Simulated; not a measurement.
# Co2NdB2, a composed functional: a self-consistent calculation at fixed positions

Program: an electronic-structure code (development build), plane waves with its own PAW datasets. The cell matches entry 1510999 of the Crystallography Open Database, at 0.976 times its volume per atom.

## Input

Lengths are in Å, energies in eV and positions fractional. Keys for the starting density, mixing and convergence are left out.

```yaml
crystal:
  lattice:
    - [-1.78159376, 1.78159376, 4.87954326]
    - [1.78159376, -1.78159376, 4.87954326]
    - [1.78159376, 1.78159376, -4.87954326]
  atoms:
    - { symbol: Co, position: [0.75, 0.25, 0.5] }
    - { symbol: Co, position: [0.25, 0.75, 0.5] }
    - { symbol: Nd, position: [0.0, 0.0, 0.0] }
    - { symbol: B, position: [0.375, 0.375, 0.0] }
    - { symbol: B, position: [0.625, 0.625, 0.0] }
kpoints:
  mp_grid: { grid: [5, 5, 7], shift: [0.5, 0.5, 0.0] }
magnetization:
  spin_polarized: false
scf:
  occupations: { method: fermi_dirac }
  lower_state_search: "off"
hamiltonian:
  pseudopotentials: { kind: paw }
  xc: { exchange: { rpw86: 0.43, b88: 0.57 }, correlation: pbesol }
basis:
  ecutwfc: 420
```

## Result

- Free energy: -17992.8191 eV per cell, -3598.5638 eV per atom (its zero depends on the PAW datasets)
- Energy extrapolated to zero smearing: -17992.5625 eV per cell
- Valence electrons: 54
- k-points at the start of the run: 54
- Spin: not polarised

Electrons near each atom are the smooth valence density's integral over a sphere (radii in Å: Co 1.39, Nd 1.40, B 1.15). The spheres may overlap, only waves up to 11 Å⁻¹ are summed, and the values aren't ionic charges.

| Atom | Electrons |
|---|---|
| Co 1 | 17.14 |
| Co 2 | 17.14 |
| Nd 3 | 11.65 |
| B 4 | 2.77 |
| B 5 | 2.77 |

Long-wave Fourier components of the smooth valence density, as its integral over the cell times exp(-iG·r), in electrons:

| h k l | d, Å | Re | Im |
|---|---|---|---|
| 1 1 -1 | 4.880 | -19.9 | 0.00 |
| 1 0 -1 | 3.347 | 5.16 | 0.00 |
| 0 1 0 | 3.347 | 5.16 | 0.00 |
| 0 1 -1 | 3.347 | 5.16 | 0.00 |
| 1 0 0 | 3.347 | 5.16 | 0.00 |
| 1 -1 0 | 2.520 | -15.8 | 0.00 |
| 0 0 1 | 2.520 | -15.8 | 0.00 |
| 2 2 -2 | 2.440 | 25.0 | 0.00 |
| 2 1 -2 | 2.402 | 5.88 | 0.00 |
| 1 2 -2 | 2.402 | 5.88 | 0.00 |
| 1 2 -1 | 2.402 | 5.88 | 0.00 |
| 2 1 -1 | 2.402 | 5.88 | 0.00 |
| 0 2 -1 | 2.239 | 25.0 | 0.00 |
| 1 1 -2 | 2.239 | 25.0 | 0.00 |

This state isn't known to be the ground state.
